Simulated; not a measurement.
# Ti7, PBE: a self-consistent calculation at fixed positions

Program: an electronic-structure code (development build), plane waves with its own PAW datasets. The cell is a crystal's, with a point defect. It was generated, and needn't be a real material.

## Input

Lengths are in Å, energies in eV and positions fractional. Keys for the starting density, mixing and convergence are left out.

```yaml
crystal:
  lattice:
    - [-1.50999, 1.709262, 4.947388]
    - [3.389437, 0.124481, 3.379918]
    - [0.123919, 6.58584, 0.125043]
  atoms:
    - { symbol: Ti, position: [0.014455, 0.997567, 0.923768] }
    - { symbol: Ti, position: [0.032655, 0.018675, 0.495025] }
    - { symbol: Ti, position: [0.023833, 0.520025, 0.303183] }
    - { symbol: Ti, position: [0.506394, 0.262763, 0.335975] }
    - { symbol: Ti, position: [0.502882, 0.807071, 0.092526] }
    - { symbol: Ti, position: [0.505818, 0.289478, 0.902676] }
    - { symbol: Ti, position: [0.471602, 0.780436, 0.624206] }
kpoints:
  mp_grid: { grid: [4, 4, 3], shift: [0.0, 0.0, 0.0] }
magnetization:
  spin_polarized: false
scf:
  occupations: { method: fermi_dirac }
  lower_state_search: "off"
hamiltonian:
  pseudopotentials: { kind: paw }
  xc: pbe
basis:
  ecutwfc: 420
```

## Result

- Free energy: -17493.5391 eV per cell, -2499.0770 eV per atom (its zero depends on the PAW datasets)
- Energy extrapolated to zero smearing: -17493.3029 eV per cell
- Valence electrons: 84
- k-points at the start of the run: 26
- Spin: not polarised

Electrons near each atom are the smooth valence density's integral over a sphere (radii in Å: Ti 1.40). The spheres may overlap, only waves up to 11 Å⁻¹ are summed, and the values aren't ionic charges.

| Atom | Electrons |
|---|---|
| Ti 1 | 10.90 |
| Ti 2 | 10.91 |
| Ti 3 | 10.92 |
| Ti 4 | 10.89 |
| Ti 5 | 10.81 |
| Ti 6 | 10.95 |
| Ti 7 | 10.95 |

Long-wave Fourier components of the smooth valence density, as its integral over the cell times exp(-iG·r), in electrons:

| h k l | d, Å | Re | Im |
|---|---|---|---|
| 0 0 1 | 6.189 | -0.11 | -6.75 |
| 1 0 0 | 4.569 | -9.61 | -5.07 |
| 1 0 1 | 4.471 | -7.74 | -0.27 |
| 0 1 0 | 4.242 | 11.1 | -0.26 |
| 1 1 0 | 4.232 | 9.14 | -0.88 |
| 1 1 1 | 3.877 | 7.89 | 17.1 |
| 0 1 -1 | 3.698 | 5.05 | -11.4 |
| 0 1 1 | 3.329 | -1.24 | 8.81 |
| 1 1 -1 | 3.205 | -5.03 | -9.25 |
| 1 0 -1 | 3.195 | -6.96 | 5.14 |
| 1 0 2 | 3.095 | 3.15 | 10.7 |
| 0 0 2 | 3.095 | 7.76 | 10.4 |
| 1 1 2 | 2.779 | -10.4 | -0.65 |
| 2 1 1 | 2.686 | 3.45 | 6.03 |

This state isn't known to be the ground state.
